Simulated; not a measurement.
# MnCs2F6, PBE +U: a self-consistent calculation at fixed positions

Program: an electronic-structure code (development build), plane waves with its own PAW datasets. The cell is a known structure type with other elements put in, at an estimated volume. It was generated, and needn't be a real material.

## Input

Lengths are in Å, energies in eV and positions fractional. Keys for the starting density, mixing and convergence are left out.

```yaml
crystal:
  lattice:
    - [0.0, 4.4662629, 4.4662629]
    - [4.4662629, 0.0, 4.4662629]
    - [4.4662629, 4.4662629, 0.0]
  atoms:
    - { symbol: Mn, position: [0.0, 0.0, 0.0], spin: 3.0 }
    - { symbol: Cs, position: [0.25, 0.25, 0.25] }
    - { symbol: Cs, position: [0.75, 0.75, 0.75] }
    - { symbol: F, position: [0.795631622, 0.204368378, 0.204368378] }
    - { symbol: F, position: [0.204368378, 0.795631622, 0.795631622] }
    - { symbol: F, position: [0.204368378, 0.795631622, 0.204368378] }
    - { symbol: F, position: [0.795631622, 0.204368378, 0.795631622] }
    - { symbol: F, position: [0.204368378, 0.204368378, 0.795631622] }
    - { symbol: F, position: [0.795631622, 0.795631622, 0.204368378] }
kpoints:
  mp_grid: { grid: [4, 4, 4], shift: [0.0, 0.0, 0.0] }
magnetization:
  spin_polarized: true
scf:
  occupations: { method: fermi_dirac }
hamiltonian:
  pseudopotentials: { kind: paw }
  xc: pbe
  hubbard:
    projectors: all-electron-ortho-atomic
    sites: [{ species: Mn, l: d, u_eff: 2.86 }]
basis:
  ecutwfc: 420
```

## Result

- Free energy: -20096.6171 eV per cell, -2232.9575 eV per atom (its zero depends on the PAW datasets)
- Energy extrapolated to zero smearing: -20096.6171 eV per cell
- Valence electrons: 75
- k-points at the start of the run: 8
- Spin: collinear
- Total spin moment of the cell: about 3.0 μB

Electrons near each atom are the smooth valence density's integral over a sphere (radii in Å: Mn 1.40, Cs 1.40, F 0.96). The spheres may overlap, only waves up to 11 Å⁻¹ are summed, and the values aren't ionic charges. The spin moments are the program's own, from other spheres that don't overlap.

| Atom | Electrons | Spin moment, μB |
|---|---|---|
| Mn 1 | 16.33 | 2.49 |
| Cs 2 | 6.69 | 0.00 |
| Cs 3 | 6.69 | 0.00 |
| F 4 | 6.71 | 0.01 |
| F 5 | 6.71 | 0.01 |
| F 6 | 6.71 | 0.01 |
| F 7 | 6.71 | 0.01 |
| F 8 | 6.71 | 0.01 |
| F 9 | 6.71 | 0.01 |

Eigenvalues of the Hubbard occupation matrices (spin up; spin down):

- Mn 1 3d: 0.43 0.43 0.99 0.99 0.99; 0.14 0.14 0.14 0.30 0.30

Long-wave Fourier components of the smooth valence density, as its integral over the cell times exp(-iG·r), in electrons:

| h k l | d, Å | Re | Im |
|---|---|---|---|
| 0 0 1 | 5.157 | 23.7 | 0.00 |
| 0 1 0 | 5.157 | 23.7 | 0.00 |
| 1 0 0 | 5.157 | 23.7 | 0.00 |
| 1 1 1 | 5.157 | 23.7 | 0.00 |
| 0 1 1 | 4.466 | 16.2 | 0.00 |
| 1 0 1 | 4.466 | 16.2 | 0.00 |
| 1 1 0 | 4.466 | 16.2 | 0.00 |
| 1 2 1 | 3.158 | 9.32 | 0.00 |
| 2 1 1 | 3.158 | 9.32 | 0.00 |
| 0 1 -1 | 3.158 | 9.32 | 0.00 |
| 1 0 -1 | 3.158 | 9.32 | 0.00 |
| 1 1 2 | 3.158 | 9.32 | 0.00 |
| 1 -1 0 | 3.158 | 9.32 | 0.00 |
| 1 1 -1 | 2.693 | 7.41 | 0.00 |

This state isn't known to be the ground state.
